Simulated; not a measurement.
# RbAlF4, BLYP: a self-consistent calculation at fixed positions

Program: an electronic-structure code (development build), plane waves with its own PAW datasets. The cell matches entry 1000453 of the Crystallography Open Database, at 1.001 times its volume per atom.

## Input

Lengths are in Å, energies in eV and positions fractional. Keys for the starting density, mixing and convergence are left out.

```yaml
crystal:
  lattice:
    - [3.65956, 0.0, 0.0]
    - [0.0, 3.65956, 0.0]
    - [0.0, 0.0, 6.307755]
  atoms:
    - { symbol: Rb, position: [0.5, 0.5, 0.5] }
    - { symbol: Al, position: [0.0, 0.0, 0.0] }
    - { symbol: F, position: [0.5, 0.0, 0.0] }
    - { symbol: F, position: [0.0, 0.5, 0.0] }
    - { symbol: F, position: [0.0, 0.0, 0.277] }
    - { symbol: F, position: [0.0, 0.0, 0.723] }
kpoints:
  mp_grid: { grid: [5, 5, 3], shift: [0.5, 0.5, 0.0] }
magnetization:
  spin_polarized: false
scf:
  occupations: { method: fermi_dirac }
  lower_state_search: "off"
hamiltonian:
  pseudopotentials: { kind: paw }
  xc: blyp
basis:
  ecutwfc: 420
```

## Result

- Free energy: -7073.0337 eV per cell, -1178.8389 eV per atom (its zero depends on the PAW datasets)
- Energy extrapolated to zero smearing: -7073.0337 eV per cell
- Valence electrons: 40
- k-points at the start of the run: 12
- Spin: not polarised

Electrons near each atom are the smooth valence density's integral over a sphere (radii in Å: Rb 1.40, Al 1.40, F 0.96). The spheres may overlap, only waves up to 11 Å⁻¹ are summed, and the values aren't ionic charges.

| Atom | Electrons |
|---|---|
| Rb 1 | 7.45 |
| Al 2 | 4.78 |
| F 3 | 6.83 |
| F 4 | 6.83 |
| F 5 | 6.78 |
| F 6 | 6.78 |

Long-wave Fourier components of the smooth valence density, as its integral over the cell times exp(-iG·r), in electrons:

| h k l | d, Å | Re | Im |
|---|---|---|---|
| 0 0 1 | 6.308 | 5.73 | 0.00 |
| 0 1 0 | 3.660 | 7.68 | 0.00 |
| 1 0 0 | 3.660 | 7.68 | 0.00 |
| 0 1 1 | 3.165 | 3.00 | 0.00 |
| 0 1 -1 | 3.165 | 3.00 | 0.00 |
| 1 0 1 | 3.165 | 3.00 | 0.00 |
| 1 0 -1 | 3.165 | 3.00 | 0.00 |
| 0 0 2 | 3.154 | 5.45 | 0.00 |
| 1 1 0 | 2.588 | 3.56 | 0.00 |
| 1 -1 0 | 2.588 | 3.56 | 0.00 |
| 1 1 1 | 2.394 | -14.0 | 0.00 |
| 1 1 -1 | 2.394 | -14.0 | 0.00 |
| 1 -1 1 | 2.394 | -14.0 | 0.00 |
| 1 -1 -1 | 2.394 | -14.0 | 0.00 |

This state isn't known to be the ground state.
